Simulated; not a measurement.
# Co2ScSn, PBE: a self-consistent calculation at fixed positions

Program: an electronic-structure code (development build), plane waves with its own PAW datasets. The cell is strained, with displaced atoms. It was generated, and needn't be a real material.

## Input

Lengths are in Å, energies in eV and positions fractional. Keys for the starting density, mixing and convergence are left out.

```yaml
crystal:
  lattice:
    - [-0.001348, 3.128036, 3.138392]
    - [3.131868, -0.001151, 3.138195]
    - [3.12742, 3.123391, 0.003297]
  atoms:
    - { symbol: Co, position: [0.329763, 0.285933, 0.229794] }
    - { symbol: Co, position: [0.772272, 0.799443, 0.735581] }
    - { symbol: Sc, position: [0.472497, 0.52214, 0.51417] }
    - { symbol: Sn, position: [0.988697, 0.999706, 0.985455] }
kpoints:
  mp_grid: { grid: [5, 5, 5], shift: [0.5, 0.5, 0.5] }
magnetization:
  spin_polarized: false
scf:
  occupations: { method: fermi_dirac }
  lower_state_search: "off"
hamiltonian:
  pseudopotentials: { kind: paw }
  xc: pbe
basis:
  ecutwfc: 420
```

## Result

- Free energy: -18413.0058 eV per cell, -4603.2514 eV per atom (its zero depends on the PAW datasets)
- Energy extrapolated to zero smearing: -18412.9362 eV per cell
- Valence electrons: 59
- k-points at the start of the run: 63
- Spin: not polarised

Electrons near each atom are the smooth valence density's integral over a sphere (radii in Å: Co 1.39, Sc 1.40, Sn 1.40). The spheres may overlap, only waves up to 11 Å⁻¹ are summed, and the values aren't ionic charges.

| Atom | Electrons |
|---|---|
| Co 1 | 16.84 |
| Co 2 | 16.79 |
| Sc 3 | 9.86 |
| Sn 4 | 12.56 |

Long-wave Fourier components of the smooth valence density, as the integral over the cell of the density times exp(-iG·r), in electrons:

| h k l | d, Å | Re | Im |
|---|---|---|---|
| 1 0 0 | 3.618 | -2.55 | 0.96 |
| 0 1 0 | 3.618 | 3.29 | 0.72 |
| 1 1 1 | 3.616 | 4.89 | 0.40 |
| 0 0 1 | 3.611 | 2.58 | 1.57 |
| 1 1 0 | 3.137 | -6.21 | 15.2 |
| 0 1 1 | 3.130 | -10.6 | 3.40 |
| 1 0 1 | 3.126 | -10.0 | 7.33 |
| 1 2 1 | 2.217 | 25.6 | -14.0 |
| 2 1 1 | 2.216 | 24.2 | -12.4 |
| 1 0 -1 | 2.215 | 28.9 | -7.42 |
| 1 -1 0 | 2.214 | 30.6 | 0.76 |
| 0 1 -1 | 2.213 | 29.9 | -8.42 |
| 1 1 2 | 2.210 | 29.5 | -6.67 |
| 2 2 1 | 1.891 | -1.31 | 5.32 |

This state isn't known to be the ground state. Spin polarisation was switched off, and a magnetic state may lie much lower.
